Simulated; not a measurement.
# Li2S2O6F2, r2SCAN: a self-consistent calculation at fixed positions

Program: an electronic-structure code (development build), plane waves with its own PAW datasets. The cell is strained, with displaced atoms. It was generated, and needn't be a real material.

## Input

Lengths are in Å, energies in eV and positions fractional. Keys for the starting density, mixing and convergence are left out.

```yaml
crystal:
  lattice:
    - [4.417745, 3.939787, -0.009581]
    - [4.425922, -3.94895, -0.000912]
    - [0.006119, 0.005666, -5.147741]
  atoms:
    - { symbol: Li, position: [0.191159, 0.816545, 0.993993] }
    - { symbol: Li, position: [0.797526, 0.198224, 0.999002] }
    - { symbol: S, position: [0.284248, 0.286172, 0.725409] }
    - { symbol: S, position: [0.718389, 0.71413, 0.273395] }
    - { symbol: O, position: [0.532028, 0.215575, 0.774431] }
    - { symbol: O, position: [0.794453, 0.459406, 0.225059] }
    - { symbol: O, position: [0.470251, 0.794945, 0.232586] }
    - { symbol: O, position: [0.21049, 0.518143, 0.786942] }
    - { symbol: F, position: [0.272612, 0.274386, 0.433635] }
    - { symbol: F, position: [0.730026, 0.729728, 0.587276] }
    - { symbol: O, position: [0.139398, 0.137618, 0.823479] }
    - { symbol: O, position: [0.860878, 0.875051, 0.180629] }
kpoints:
  mp_grid: { grid: [3, 3, 4], shift: [0.5, 0.0, 0.5] }
magnetization:
  spin_polarized: false
scf:
  occupations: { method: fermi_dirac, width: 0.0114 }
  lower_state_search: "off"
hamiltonian:
  pseudopotentials: { kind: paw }
  xc: r2scan
basis:
  ecutwfc: 500
```

## Result

- Free energy: -7253.4780 eV per cell, -604.4565 eV per atom (its zero depends on the PAW datasets)
- Energy extrapolated to zero smearing: -7253.4780 eV per cell
- Valence electrons: 68
- k-points at the start of the run: 18
- Spin: not polarised

Electrons near each atom are the smooth valence density's integral over a sphere (radii in Å: Li 1.40, S 1.32, O 0.95, F 0.96). The spheres may overlap, only waves up to 11 Å⁻¹ are summed, and the values aren't ionic charges.

| Atom | Electrons |
|---|---|
| Li 1 | 2.84 |
| Li 2 | 3.06 |
| S 3 | 10.68 |
| S 4 | 9.29 |
| O 5 | 5.92 |
| O 6 | 5.82 |
| O 7 | 5.88 |
| O 8 | 6.02 |
| F 9 | 6.90 |
| F 10 | 6.79 |
| O 11 | 6.10 |
| O 12 | 6.02 |

Long-wave Fourier components of the smooth valence density, as its integral over the cell times exp(-iG·r), in electrons:

| h k l | d, Å | Re | Im |
|---|---|---|---|
| 0 1 0 | 5.893 | -2.79 | -1.27 |
| 1 0 0 | 5.881 | -3.02 | 0.13 |
| 0 0 1 | 5.148 | 0.39 | 0.76 |
| 1 1 0 | 4.422 | -16.9 | 0.33 |
| 1 -1 0 | 3.944 | 16.6 | 0.43 |
| 1 0 1 | 3.880 | 20.3 | -0.27 |
| 0 1 -1 | 3.877 | -10.7 | 0.45 |
| 0 1 1 | 3.877 | 19.7 | -0.94 |
| 1 0 -1 | 3.867 | -10.4 | 0.21 |
| 1 1 1 | 3.358 | 2.27 | -0.93 |
| 1 1 -1 | 3.350 | 24.4 | 1.16 |
| 1 -1 1 | 3.134 | -9.92 | 1.56 |
| 1 -1 -1 | 3.128 | -11.0 | -1.47 |
| 0 2 0 | 2.946 | -16.9 | 2.24 |

This state isn't known to be the ground state.
